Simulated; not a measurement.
# AuZn2Cu, PBE0: a self-consistent calculation at fixed positions

Program: an electronic-structure code (development build), plane waves with its own PAW datasets. The cell matches entry 1510117 of the Crystallography Open Database, at 1.005 times its volume per atom.

## Input

Lengths are in Å, energies in eV and positions fractional. Keys for the starting density, mixing and convergence are left out.

```yaml
crystal:
  lattice:
    - [0.0, 3.060249, 3.060249]
    - [3.060249, 0.0, 3.060249]
    - [3.060249, 3.060249, 0.0]
  atoms:
    - { symbol: Au, position: [0.0, 0.0, 0.0], spin: 0.0 }
    - { symbol: Zn, position: [0.25, 0.25, 0.25], spin: 0.0 }
    - { symbol: Zn, position: [0.75, 0.75, 0.75], spin: 0.0 }
    - { symbol: Cu, position: [0.5, 0.5, 0.5], spin: 1.0 }
kpoints:
  mp_grid: { grid: [3, 3, 3], shift: [0, 0, 0] }
magnetization:
  spin_polarized: true
scf:
  occupations: { method: methfessel_paxton, width: 0.0473 }
hamiltonian:
  pseudopotentials: { kind: paw }
  xc: pbe0
basis:
  ecutwfc: 420
```

## Result

The hybrid ran on the mesh above. Its free energy and density were then corrected to a 5×5×5 mesh, by adding the change that a PBE run showed between the two meshes.

- Free energy: -26412.5467 eV per cell, -6603.1367 eV per atom (its zero depends on the PAW datasets)
- Valence electrons: 62
- Spin: collinear
- Total spin moment of the cell: about 0.0 μB

Electrons near each atom are the smooth valence density's integral over a sphere (radii in Å: Au 1.40, Zn 1.40, Cu 1.40). The spheres may overlap, only waves up to 11 Å⁻¹ are summed, and the values aren't ionic charges. The spin moments are the program's own, from other spheres that don't overlap.

| Atom | Electrons | Spin moment, μB |
|---|---|---|
| Au 1 | 18.10 | 0.03 |
| Zn 2 | 11.39 | 0.04 |
| Zn 3 | 11.39 | 0.04 |
| Cu 4 | 18.53 | 0.04 |

Long-wave Fourier components of the smooth valence density, as its integral over the cell times exp(-iG·r), in electrons:

| h k l | d, Å | Re | Im |
|---|---|---|---|
| 0 0 1 | 3.534 | -2.30 | 0.00 |
| 0 1 0 | 3.534 | -2.30 | 0.00 |
| 1 0 0 | 3.534 | -2.30 | 0.00 |
| 1 1 1 | 3.534 | -2.30 | 0.00 |
| 0 1 1 | 3.060 | 9.60 | 0.00 |
| 1 0 1 | 3.060 | 9.60 | 0.00 |
| 1 1 0 | 3.060 | 9.60 | 0.00 |
| 1 2 1 | 2.164 | 33.7 | 0.00 |
| 2 1 1 | 2.164 | 33.7 | 0.00 |
| 0 1 -1 | 2.164 | 33.7 | 0.00 |
| 1 0 -1 | 2.164 | 33.7 | 0.00 |
| 1 1 2 | 2.164 | 33.7 | 0.00 |
| 1 -1 0 | 2.164 | 33.7 | 0.00 |
| 0 1 2 | 1.845 | -4.65 | 0.00 |

This state isn't known to be the ground state.
